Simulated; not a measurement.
# Sb2Cl10, PBE: a self-consistent calculation at fixed positions

Program: an electronic-structure code (development build), plane waves with its own PAW datasets. The cell matches entry 1535166 of the Crystallography Open Database, at 1.037 times its volume per atom.

## Input

Lengths are in Å, energies in eV and positions fractional. Keys for the starting density, mixing and convergence are left out.

```yaml
crystal:
  lattice:
    - [7.504788, 0.0, 0.0]
    - [-3.752394, 6.499338, 0.0]
    - [0.0, 0.0, 8.036897]
  atoms:
    - { symbol: Sb, position: [0.6667, 0.3333, 0.75] }
    - { symbol: Sb, position: [0.3334, 0.6667, 0.25] }
    - { symbol: Cl, position: [0.84346, 0.68692, 0.75] }
    - { symbol: Cl, position: [0.15654, 0.84346, 0.25] }
    - { symbol: Cl, position: [0.31308, 0.15654, 0.75] }
    - { symbol: Cl, position: [0.15654, 0.31308, 0.25] }
    - { symbol: Cl, position: [0.84346, 0.15654, 0.75] }
    - { symbol: Cl, position: [0.68692, 0.84346, 0.25] }
    - { symbol: Cl, position: [0.6667, 0.3333, 0.4561] }
    - { symbol: Cl, position: [0.3334, 0.6667, 0.9561] }
    - { symbol: Cl, position: [0.6667, 0.3333, 0.0439] }
    - { symbol: Cl, position: [0.3333, 0.6666, 0.5439] }
kpoints:
  mp_grid: { grid: [3, 3, 3], shift: [0.0, 0.0, 0.5] }
magnetization:
  spin_polarized: false
scf:
  occupations: { method: fermi_dirac }
  lower_state_search: "off"
hamiltonian:
  pseudopotentials: { kind: paw }
  xc: pbe
basis:
  ecutwfc: 420
```

## Result

- Free energy: -23771.5393 eV per cell, -1980.9616 eV per atom (its zero depends on the PAW datasets)
- Energy extrapolated to zero smearing: -23771.5392 eV per cell
- Valence electrons: 100
- k-points at the start of the run: 14
- Spin: not polarised

Electrons near each atom are the smooth valence density's integral over a sphere (radii in Å: Sb 1.40, Cl 1.28). The spheres may overlap, only waves up to 11 Å⁻¹ are summed, and the values aren't ionic charges.

| Atom | Electrons |
|---|---|
| Sb 1 | 13.29 |
| Sb 2 | 13.29 |
| Cl 3 | 6.20 |
| Cl 4 | 6.20 |
| Cl 5 | 6.20 |
| Cl 6 | 6.20 |
| Cl 7 | 6.20 |
| Cl 8 | 6.20 |
| Cl 9 | 6.20 |
| Cl 10 | 6.20 |
| Cl 11 | 6.20 |
| Cl 12 | 6.20 |

Long-wave Fourier components of the smooth valence density, as its integral over the cell times exp(-iG·r), in electrons:

| h k l | d, Å | Re | Im |
|---|---|---|---|
| 0 1 0 | 6.499 | -16.3 | 0.00 |
| 1 0 0 | 6.499 | -16.3 | 0.01 |
| 1 -1 0 | 6.499 | -16.3 | 0.01 |
| 0 1 1 | 5.054 | 23.3 | 0.00 |
| 0 1 -1 | 5.054 | -23.3 | 0.00 |
| 1 0 1 | 5.054 | -23.3 | 0.01 |
| 1 0 -1 | 5.054 | 23.3 | 0.00 |
| 1 -1 1 | 5.054 | 23.3 | 0.00 |
| 1 -1 -1 | 5.054 | -23.3 | 0.00 |
| 0 0 2 | 4.018 | -32.5 | 0.00 |
| 1 1 0 | 3.752 | 29.2 | -0.01 |
| 1 -2 0 | 3.752 | 29.2 | -0.01 |
| 2 -1 0 | 3.752 | 29.2 | -0.02 |
| 0 1 2 | 3.418 | -3.21 | 0.00 |

This state isn't known to be the ground state.
